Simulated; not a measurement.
# Sr4O6Cl2Mn2Os, PBE: a self-consistent calculation at fixed positions

Program: an electronic-structure code (development build), plane waves with its own PAW datasets. The cell is a crystal's, with a point defect. It was generated, and needn't be a real material.

## Input

Lengths are in Å, energies in eV and positions fractional. Keys for the starting density, mixing and convergence are left out.

```yaml
crystal:
  lattice:
    - [3.985272, -0.013155, -0.002033]
    - [-0.013155, 4.000612, -0.003153]
    - [-0.007798, -0.012096, 15.314905]
  atoms:
    - { symbol: Sr, position: [0.299403, 0.279799, 0.343539] }
    - { symbol: Sr, position: [0.721129, 0.741135, 0.652199] }
    - { symbol: O, position: [0.740274, 0.255108, 0.230351] }
    - { symbol: O, position: [0.308412, 0.773228, 0.218924] }
    - { symbol: O, position: [0.266225, 0.774359, 0.77046] }
    - { symbol: O, position: [0.808887, 0.272748, 0.771439] }
    - { symbol: Cl, position: [0.714123, 0.741583, 0.424896] }
    - { symbol: Cl, position: [0.285972, 0.264317, 0.569673] }
    - { symbol: O, position: [0.783087, 0.77961, 0.069386] }
    - { symbol: O, position: [0.289371, 0.271759, 0.908893] }
    - { symbol: Sr, position: [0.242083, 0.20374, 0.086936] }
    - { symbol: Sr, position: [0.75902, 0.669568, 0.919539] }
    - { symbol: Mn, position: [0.747604, 0.740836, 0.216278] }
    - { symbol: Mn, position: [0.237608, 0.165379, 0.795925] }
    - { symbol: Os, position: [0.730179, 0.206451, 0.497565] }
kpoints:
  mp_grid: { grid: [5, 5, 2], shift: [0.5, 0.5, 0.5] }
magnetization:
  spin_polarized: false
scf:
  occupations: { method: fermi_dirac }
  lower_state_search: "off"
hamiltonian:
  pseudopotentials: { kind: paw }
  xc: pbe
basis:
  ecutwfc: 420
```

## Result

- Free energy: -38928.2409 eV per cell, -2595.2161 eV per atom (its zero depends on the PAW datasets)
- Energy extrapolated to zero smearing: -38927.9765 eV per cell
- Valence electrons: 136
- k-points at the start of the run: 25
- Spin: not polarised

Electrons near each atom are the smooth valence density's integral over a sphere (radii in Å: Sr 1.40, O 0.95, Cl 1.28, Mn 1.40, Os 1.40). The spheres may overlap, only waves up to 11 Å⁻¹ are summed, and the values aren't ionic charges.

| Atom | Electrons |
|---|---|
| Sr 1 | 8.16 |
| Sr 2 | 8.12 |
| O 3 | 5.62 |
| O 4 | 5.67 |
| O 5 | 5.76 |
| O 6 | 5.62 |
| Cl 7 | 6.58 |
| Cl 8 | 6.63 |
| O 9 | 5.58 |
| O 10 | 5.67 |
| Sr 11 | 8.01 |
| Sr 12 | 8.10 |
| Mn 13 | 15.05 |
| Mn 14 | 16.24 |
| Os 15 | 15.45 |

Long-wave Fourier components of the smooth valence density, as its integral over the cell times exp(-iG·r), in electrons:

| h k l | d, Å | Re | Im |
|---|---|---|---|
| 0 0 1 | 15.315 | -0.98 | -0.47 |
| 0 0 2 | 7.657 | -15.9 | 2.26 |
| 0 0 3 | 5.105 | -27.4 | 1.57 |
| 0 1 0 | 4.000 | 5.96 | -10.1 |
| 1 0 0 | 3.985 | -6.20 | 12.0 |
| 0 1 -1 | 3.872 | -15.2 | 7.51 |
| 0 1 1 | 3.869 | 13.7 | 14.1 |
| 1 0 -1 | 3.858 | -11.2 | -16.1 |
| 1 0 1 | 3.856 | 22.1 | -8.00 |
| 0 0 4 | 3.829 | 19.2 | -1.75 |
| 0 1 -2 | 3.548 | -16.1 | -8.37 |
| 0 1 2 | 3.543 | 11.9 | -13.1 |
| 1 0 -2 | 3.537 | -12.9 | 11.9 |
| 1 0 2 | 3.534 | 11.0 | 10.1 |

This state isn't known to be the ground state.
